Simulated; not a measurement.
# Cs2InAgCl6, PBE: a self-consistent calculation at fixed positions

Program: an electronic-structure code (development build), plane waves with its own PAW datasets. The cell is strained, with displaced atoms. It was generated, and needn't be a real material.

## Input

Lengths are in Å, energies in eV and positions fractional. Keys for the starting density, mixing and convergence are left out.

```yaml
crystal:
  lattice:
    - [-0.088464, 5.160371, 5.204803]
    - [5.185434, -0.005754, 5.122093]
    - [5.218379, 5.110606, -0.038698]
  atoms:
    - { symbol: Cs, position: [0.24269, 0.246735, 0.254867] }
    - { symbol: Cs, position: [0.747749, 0.749453, 0.7558] }
    - { symbol: In, position: [0.998286, 0.999514, 0.0024] }
    - { symbol: Ag, position: [0.502322, 0.496725, 0.49832] }
    - { symbol: Cl, position: [0.760047, 0.231302, 0.238938] }
    - { symbol: Cl, position: [0.241496, 0.760494, 0.233137] }
    - { symbol: Cl, position: [0.234064, 0.760545, 0.757828] }
    - { symbol: Cl, position: [0.758753, 0.246054, 0.758169] }
    - { symbol: Cl, position: [0.239834, 0.243859, 0.753836] }
    - { symbol: Cl, position: [0.762367, 0.757886, 0.242352] }
kpoints:
  mp_grid: { grid: [3, 3, 3], shift: [0.5, 0.0, 0.0] }
magnetization:
  spin_polarized: false
scf:
  occupations: { method: fermi_dirac }
  lower_state_search: "off"
hamiltonian:
  pseudopotentials: { kind: paw }
  xc: pbe
basis:
  ecutwfc: 420
```

## Result

- Free energy: -31020.5733 eV per cell, -3102.0573 eV per atom (its zero depends on the PAW datasets)
- Energy extrapolated to zero smearing: -31020.5733 eV per cell
- Valence electrons: 92
- k-points at the start of the run: 14
- Spin: not polarised

Electrons near each atom are the smooth valence density's integral over a sphere (radii in Å: Cs 1.40, In 1.40, Ag 1.40, Cl 1.28). The spheres may overlap, only waves up to 11 Å⁻¹ are summed, and the values aren't ionic charges.

| Atom | Electrons |
|---|---|
| Cs 1 | 6.69 |
| Cs 2 | 6.69 |
| In 3 | 11.49 |
| Ag 4 | 17.87 |
| Cl 5 | 6.26 |
| Cl 6 | 6.26 |
| Cl 7 | 6.24 |
| Cl 8 | 6.25 |
| Cl 9 | 6.24 |
| Cl 10 | 6.25 |

Long-wave Fourier components of the smooth valence density, as its integral over the cell times exp(-iG·r), in electrons:

| h k l | d, Å | Re | Im |
|---|---|---|---|
| 1 0 0 | 6.076 | -3.31 | 0.37 |
| 0 0 1 | 5.998 | -3.88 | -0.28 |
| 0 1 0 | 5.949 | -3.72 | -0.30 |
| 1 1 1 | 5.941 | -3.55 | -0.23 |
| 0 1 1 | 5.245 | 26.1 | 0.39 |
| 1 1 0 | 5.182 | 26.0 | 0.14 |
| 1 0 1 | 5.138 | 26.0 | 0.01 |
| 1 0 -1 | 3.730 | 22.6 | 0.26 |
| 1 -1 0 | 3.690 | 22.5 | -0.41 |
| 2 1 1 | 3.664 | 22.4 | 1.10 |
| 1 1 2 | 3.651 | 22.4 | -0.73 |
| 1 2 1 | 3.644 | 22.4 | -0.07 |
| 0 1 -1 | 3.633 | 22.2 | 1.39 |
| 1 -1 -1 | 3.186 | -6.49 | 0.81 |

This state isn't known to be the ground state.
